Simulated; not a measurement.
# N8Be4B4, PBE: a self-consistent calculation at fixed positions

Program: an electronic-structure code (development build), plane waves with its own PAW datasets. The cell is a known structure type with other elements put in, at an estimated volume. It was generated, and needn't be a real material.

## Input

Lengths are in Å, energies in eV and positions fractional. Keys for the starting density, mixing and convergence are left out.

```yaml
crystal:
  lattice:
    - [4.515957, 0.0, 0.0]
    - [0.0, 5.214629, 0.0]
    - [0.0, 0.0, 4.241026]
  atoms:
    - { symbol: "N", position: [0.083, 0.125, 0.376] }
    - { symbol: "N", position: [0.917, 0.875, 0.876] }
    - { symbol: "N", position: [0.417, 0.625, 0.876] }
    - { symbol: "N", position: [0.583, 0.375, 0.376] }
    - { symbol: Be, position: [0.083, 0.625, 0.0] }
    - { symbol: Be, position: [0.917, 0.375, 0.5] }
    - { symbol: Be, position: [0.417, 0.125, 0.5] }
    - { symbol: Be, position: [0.583, 0.875, 0.0] }
    - { symbol: "N", position: [0.083, 0.625, 0.376] }
    - { symbol: "N", position: [0.917, 0.375, 0.876] }
    - { symbol: "N", position: [0.417, 0.125, 0.876] }
    - { symbol: "N", position: [0.583, 0.875, 0.376] }
    - { symbol: B, position: [0.083, 0.125, 0.0] }
    - { symbol: B, position: [0.917, 0.875, 0.5] }
    - { symbol: B, position: [0.417, 0.625, 0.5] }
    - { symbol: B, position: [0.583, 0.375, 0.0] }
kpoints:
  mp_grid: { grid: [4, 4, 4], shift: [0.0, 0.5, 0.0] }
magnetization:
  spin_polarized: false
scf:
  occupations: { method: gaussian, width: 0.0323 }
  lower_state_search: "off"
hamiltonian:
  pseudopotentials: { kind: paw }
  xc: pbe
basis:
  ecutwfc: 420
```

## Result

- Free energy: -4074.2436 eV per cell, -254.6402 eV per atom (its zero depends on the PAW datasets)
- Energy extrapolated to zero smearing: -4074.2418 eV per cell
- Valence electrons: 60
- k-points at the start of the run: 18
- Spin: not polarised

Electrons near each atom are the smooth valence density's integral over a sphere (radii in Å: N 1.02, Be 1.31, B 1.15). The spheres may overlap, only waves up to 11 Å⁻¹ are summed, and the values aren't ionic charges.

| Atom | Electrons |
|---|---|
| N 1 | 5.26 |
| N 2 | 5.26 |
| N 3 | 5.26 |
| N 4 | 5.26 |
| Be 5 | 5.04 |
| Be 6 | 5.04 |
| Be 7 | 5.04 |
| Be 8 | 5.04 |
| N 9 | 5.25 |
| N 10 | 5.25 |
| N 11 | 5.25 |
| N 12 | 5.25 |
| B 13 | 3.98 |
| B 14 | 3.98 |
| B 15 | 3.98 |
| B 16 | 3.98 |

Long-wave Fourier components of the smooth valence density, as its integral over the cell times exp(-iG·r), in electrons:

| h k l | d, Å | Re | Im |
|---|---|---|---|
| 1 1 0 | 3.414 | 1.66 | 0.00 |
| 1 -1 0 | 3.414 | 1.66 | 0.00 |
| 0 1 1 | 3.290 | -0.01 | -1.82 |
| 0 1 -1 | 3.290 | 0.01 | -1.82 |
| 1 1 1 | 2.659 | -0.02 | -0.76 |
| 1 1 -1 | 2.659 | 0.02 | -0.76 |
| 1 -1 1 | 2.659 | -0.02 | -0.76 |
| 1 -1 -1 | 2.659 | 0.02 | -0.76 |
| 1 2 0 | 2.258 | -12.3 | 0.00 |
| 1 -2 0 | 2.258 | 12.3 | 0.00 |
| 2 0 0 | 2.258 | 12.5 | 0.00 |
| 0 0 2 | 2.120 | 3.54 | 18.8 |
| 2 1 0 | 2.072 | -0.92 | 0.00 |
| 2 -1 0 | 2.072 | 0.92 | 0.00 |

This state isn't known to be the ground state.
